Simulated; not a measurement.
# Ni4Al4Ho2, r2SCAN: a self-consistent calculation at fixed positions

Program: an electronic-structure code (development build), plane waves with its own PAW datasets. The cell is a known structure type with other elements put in, at an estimated volume. It was generated, and needn't be a real material.

## Input

Lengths are in Å, energies in eV and positions fractional. Keys for the starting density, mixing and convergence are left out.

```yaml
crystal:
  lattice:
    - [4.511415, 2.788592, 0.0]
    - [4.511415, -2.788592, 0.0]
    - [-0.056963, -2.788592, -5.926307]
  atoms:
    - { symbol: Ni, position: [0.522, 0.5345, 0.8001] }
    - { symbol: Ni, position: [0.1654, 0.2781, 0.6999] }
    - { symbol: Ni, position: [0.478, 0.4655, 0.1999] }
    - { symbol: Ni, position: [0.8346, 0.7219, 0.3001] }
    - { symbol: Al, position: [0.475, 0.845, 0.978] }
    - { symbol: Al, position: [0.677, 0.503, 0.522] }
    - { symbol: Al, position: [0.525, 0.155, 0.022] }
    - { symbol: Al, position: [0.323, 0.497, 0.478] }
    - { symbol: Ho, position: [0.8697, 0.8803, 0.75] }
    - { symbol: Ho, position: [0.1303, 0.1197, 0.25] }
kpoints:
  mp_grid: { grid: [4, 4, 3], shift: [0.0, 0.0, 0.5] }
magnetization:
  spin_polarized: false
scf:
  occupations: { method: fermi_dirac }
  lower_state_search: standard
hamiltonian:
  pseudopotentials: { kind: paw }
  xc: r2scan
basis:
  ecutwfc: 500
```

## Result

- Free energy: -48194.2384 eV per cell, -4819.4238 eV per atom (its zero depends on the PAW datasets)
- Energy extrapolated to zero smearing: -48193.8361 eV per cell
- Valence electrons: 126
- k-points at the start of the run: 26
- Spin: not polarised

Electrons near each atom are the smooth valence density's integral over a sphere (radii in Å: Ni 1.38, Al 1.40, Ho 1.40). The spheres may overlap, only waves up to 11 Å⁻¹ are summed, and the values aren't ionic charges.

| Atom | Electrons |
|---|---|
| Ni 1 | 18.20 |
| Ni 2 | 18.20 |
| Ni 3 | 18.20 |
| Ni 4 | 18.20 |
| Al 5 | 3.42 |
| Al 6 | 3.42 |
| Al 7 | 3.42 |
| Al 8 | 3.42 |
| Ho 9 | 18.93 |
| Ho 10 | 18.93 |

Long-wave Fourier components of the smooth valence density, as its integral over the cell times exp(-iG·r), in electrons:

| h k l | d, Å | Re | Im |
|---|---|---|---|
| 0 1 0 | 4.412 | -13.2 | 0.00 |
| 1 0 -1 | 4.412 | -13.2 | 0.00 |
| 1 0 0 | 4.397 | 3.16 | 0.00 |
| 0 1 1 | 4.397 | -3.16 | 0.00 |
| 1 1 -1 | 3.606 | 25.5 | 0.00 |
| 1 1 1 | 3.573 | 5.24 | 0.00 |
| 0 1 -1 | 3.043 | -6.28 | 0.00 |
| 1 0 -2 | 3.043 | 6.28 | 0.00 |
| 1 0 1 | 3.028 | -14.5 | 0.00 |
| 0 1 2 | 3.028 | -14.5 | 0.00 |
| 0 0 2 | 2.963 | -68.8 | 0.00 |
| 1 -1 -1 | 2.789 | 20.9 | 0.00 |
| 1 2 0 | 2.588 | -42.4 | 0.00 |
| 2 1 -1 | 2.588 | 42.4 | 0.00 |

This state isn't known to be the ground state.
